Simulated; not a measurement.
# CuZn17O18, PBE: a self-consistent calculation at fixed positions

Program: an electronic-structure code (development build), plane waves with its own PAW datasets. The cell is a crystal's, with a point defect. It was generated, and needn't be a real material.

## Input

Lengths are in Å, energies in eV and positions fractional. Keys for the starting density, mixing and convergence are left out.

```yaml
crystal:
  lattice:
    - [9.71302492, 0.0, 0.0]
    - [-4.85651246, 8.41172633, 0.0]
    - [0.0, 0.0, 5.22884508]
  atoms:
    - { symbol: Cu, position: [0.111111111, 0.888888889, 0.0], spin: 2.0 }
    - { symbol: Zn, position: [0.111111111, 0.222222222, 0.0] }
    - { symbol: Zn, position: [0.111111111, 0.555555556, 0.0] }
    - { symbol: Zn, position: [0.444444444, 0.888888889, 0.0] }
    - { symbol: Zn, position: [0.444444444, 0.222222222, 0.0] }
    - { symbol: Zn, position: [0.444444444, 0.555555556, 0.0] }
    - { symbol: Zn, position: [0.777777778, 0.888888889, 0.0] }
    - { symbol: Zn, position: [0.777777778, 0.222222222, 0.0] }
    - { symbol: Zn, position: [0.777777778, 0.555555556, 0.0] }
    - { symbol: Zn, position: [0.222222222, 0.777777778, 0.5] }
    - { symbol: Zn, position: [0.222222222, 0.111111111, 0.5] }
    - { symbol: Zn, position: [0.222222222, 0.444444444, 0.5] }
    - { symbol: Zn, position: [0.555555556, 0.777777778, 0.5] }
    - { symbol: Zn, position: [0.555555556, 0.111111111, 0.5] }
    - { symbol: Zn, position: [0.555555556, 0.444444444, 0.5] }
    - { symbol: Zn, position: [0.888888889, 0.777777778, 0.5] }
    - { symbol: Zn, position: [0.888888889, 0.111111111, 0.5] }
    - { symbol: Zn, position: [0.888888889, 0.444444444, 0.5] }
    - { symbol: O, position: [0.111111111, 0.888888889, 0.379] }
    - { symbol: O, position: [0.111111111, 0.222222222, 0.379] }
    - { symbol: O, position: [0.111111111, 0.555555556, 0.379] }
    - { symbol: O, position: [0.444444444, 0.888888889, 0.379] }
    - { symbol: O, position: [0.444444444, 0.222222222, 0.379] }
    - { symbol: O, position: [0.444444444, 0.555555556, 0.379] }
    - { symbol: O, position: [0.777777778, 0.888888889, 0.379] }
    - { symbol: O, position: [0.777777778, 0.222222222, 0.379] }
    - { symbol: O, position: [0.777777778, 0.555555556, 0.379] }
    - { symbol: O, position: [0.222222222, 0.777777778, 0.879] }
    - { symbol: O, position: [0.222222222, 0.111111111, 0.879] }
    - { symbol: O, position: [0.222222222, 0.444444444, 0.879] }
    - { symbol: O, position: [0.555555556, 0.777777778, 0.879] }
    - { symbol: O, position: [0.555555556, 0.111111111, 0.879] }
    - { symbol: O, position: [0.555555556, 0.444444444, 0.879] }
    - { symbol: O, position: [0.888888889, 0.777777778, 0.879] }
    - { symbol: O, position: [0.888888889, 0.111111111, 0.879] }
    - { symbol: O, position: [0.888888889, 0.444444444, 0.879] }
kpoints:
  mp_grid: { grid: [2, 2, 4], shift: [0.0, 0.0, 0.0] }
magnetization:
  spin_polarized: true
scf:
  occupations: { method: fermi_dirac }
hamiltonian:
  pseudopotentials: { kind: paw }
  xc: pbe
basis:
  ecutwfc: 420
total_charge: 1
```

## Result

- Free energy: -73274.2073 eV per cell, -2035.3946 eV per atom (its zero depends on the PAW datasets)
- Energy extrapolated to zero smearing: -73274.0595 eV per cell
- Valence electrons: 330
- k-points at the start of the run: 6
- Spin: collinear

Electrons near each atom are the smooth valence density's integral over a sphere (radii in Å: Cu 1.40, Zn 1.40, O 0.95). The spheres may overlap, only waves up to 11 Å⁻¹ are summed, and the values aren't ionic charges. The spin moments are the program's own, from other spheres that don't overlap.

| Atom | Electrons | Spin moment, μB |
|---|---|---|
| Cu 1 | 18.85 | 0.62 |
| Zn 2 | 11.82 | 0.01 |
| Zn 3 | 11.82 | 0.01 |
| Zn 4 | 11.82 | 0.01 |
| Zn 5 | 11.82 | 0.01 |
| Zn 6 | 11.83 | 0.00 |
| Zn 7 | 11.82 | 0.01 |
| Zn 8 | 11.83 | 0.00 |
| Zn 9 | 11.82 | 0.01 |
| Zn 10 | 11.82 | 0.01 |
| Zn 11 | 11.82 | 0.01 |
| Zn 12 | 11.83 | 0.00 |
| Zn 13 | 11.83 | 0.00 |
| Zn 14 | 11.83 | 0.00 |
| Zn 15 | 11.83 | 0.00 |
| Zn 16 | 11.82 | 0.01 |
| Zn 17 | 11.83 | 0.00 |
| Zn 18 | 11.83 | 0.00 |
| O 19 | 5.69 | 0.11 |
| O 20 | 5.71 | 0.01 |
| O 21 | 5.71 | 0.01 |
| O 22 | 5.71 | 0.01 |
| O 23 | 5.71 | 0.01 |
| O 24 | 5.71 | 0.00 |
| O 25 | 5.71 | 0.01 |
| O 26 | 5.71 | 0.00 |
| O 27 | 5.71 | 0.01 |
| O 28 | 5.69 | 0.12 |
| O 29 | 5.69 | 0.12 |
| O 30 | 5.71 | 0.02 |
| O 31 | 5.71 | 0.02 |
| O 32 | 5.71 | 0.01 |
| O 33 | 5.71 | 0.02 |
| O 34 | 5.69 | 0.12 |
| O 35 | 5.71 | 0.01 |
| O 36 | 5.71 | 0.01 |

Long-wave Fourier components of the smooth valence density, as its integral over the cell times exp(-iG·r), in electrons:

| h k l | d, Å | Re | Im |
|---|---|---|---|
| 0 1 0 | 8.412 | 5.25 | 4.39 |
| 1 0 0 | 8.412 | 5.25 | -4.39 |
| 1 -1 0 | 8.412 | 1.18 | -6.74 |
| 0 0 1 | 5.229 | 6.64 | -0.05 |
| 1 1 0 | 4.856 | 6.64 | 0.00 |
| 1 -2 0 | 4.856 | -3.32 | -5.74 |
| 2 -1 0 | 4.856 | -3.32 | -5.74 |
| 0 1 1 | 4.441 | 5.05 | 4.21 |
| 0 1 -1 | 4.441 | 5.02 | 4.21 |
| 1 0 1 | 4.441 | 5.02 | -4.21 |
| 1 0 -1 | 4.441 | 5.05 | -4.21 |
| 1 -1 1 | 4.441 | 1.12 | -6.48 |
| 1 -1 -1 | 4.441 | 1.14 | -6.45 |
| 0 2 0 | 4.206 | 1.19 | 6.38 |

This state isn't known to be the ground state.
